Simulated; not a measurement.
# BaScS2, PBE: a self-consistent calculation at fixed positions

Program: an electronic-structure code (development build), plane waves with its own PAW datasets. The cell is a known structure type with other elements put in, then strained and with its atoms displaced. It was generated, and needn't be a real material.

## Input

Lengths are in Å, energies in eV and positions fractional. Keys for the starting density, mixing and convergence are left out.

```yaml
crystal:
  lattice:
    - [3.846288, 0.006909, 0.018389]
    - [-1.917161, 3.321296, -0.004523]
    - [0.030948, -2.206249, 7.349435]
  atoms:
    - { symbol: Ba, position: [0.987678, 0.004668, 0.011517] }
    - { symbol: Sc, position: [0.476991, 0.958688, 0.490233] }
    - { symbol: S, position: [0.21879, 0.464378, 0.701701] }
    - { symbol: S, position: [0.773336, 0.506881, 0.297051] }
kpoints:
  mp_grid: { grid: [5, 6, 3], shift: [0.0, 0.5, 0.5] }
magnetization:
  spin_polarized: false
scf:
  occupations: { method: fermi_dirac }
  lower_state_search: "off"
hamiltonian:
  pseudopotentials: { kind: paw }
  xc: pbe
basis:
  ecutwfc: 420
```

## Result

- Free energy: -9896.9874 eV per cell, -2474.2469 eV per atom (its zero depends on the PAW datasets)
- Energy extrapolated to zero smearing: -9896.9592 eV per cell
- Valence electrons: 33
- k-points at the start of the run: 45
- Spin: not polarised

Electrons near each atom are the smooth valence density's integral over a sphere (radii in Å: Ba 1.40, Sc 1.40, S 1.32). The spheres may overlap, only waves up to 11 Å⁻¹ are summed, and the values aren't ionic charges.

| Atom | Electrons |
|---|---|
| Ba 1 | 7.46 |
| Sc 2 | 9.49 |
| S 3 | 5.37 |
| S 4 | 5.45 |

Long-wave Fourier components of the smooth valence density, as its integral over the cell times exp(-iG·r), in electrons:

| h k l | d, Å | Re | Im |
|---|---|---|---|
| 0 0 1 | 7.352 | -4.81 | -1.18 |
| 0 0 2 | 3.676 | 5.94 | 0.14 |
| 1 0 0 | 3.302 | -1.61 | -0.65 |
| 0 1 -1 | 3.286 | -1.59 | -1.07 |
| 1 -1 0 | 3.284 | -2.97 | 1.22 |
| 1 -1 1 | 3.189 | 4.84 | 0.13 |
| 0 1 0 | 3.186 | 4.34 | 1.07 |
| 1 0 -1 | 3.183 | 4.48 | 1.00 |
| 1 0 1 | 2.866 | 13.4 | 1.38 |
| 0 1 -2 | 2.844 | 13.3 | 1.53 |
| 1 -1 -1 | 2.838 | 13.6 | -0.84 |
| 1 -1 2 | 2.664 | -0.51 | -0.28 |
| 0 1 1 | 2.659 | -1.00 | -1.89 |
| 1 0 -2 | 2.648 | -1.37 | 0.46 |

This state isn't known to be the ground state.
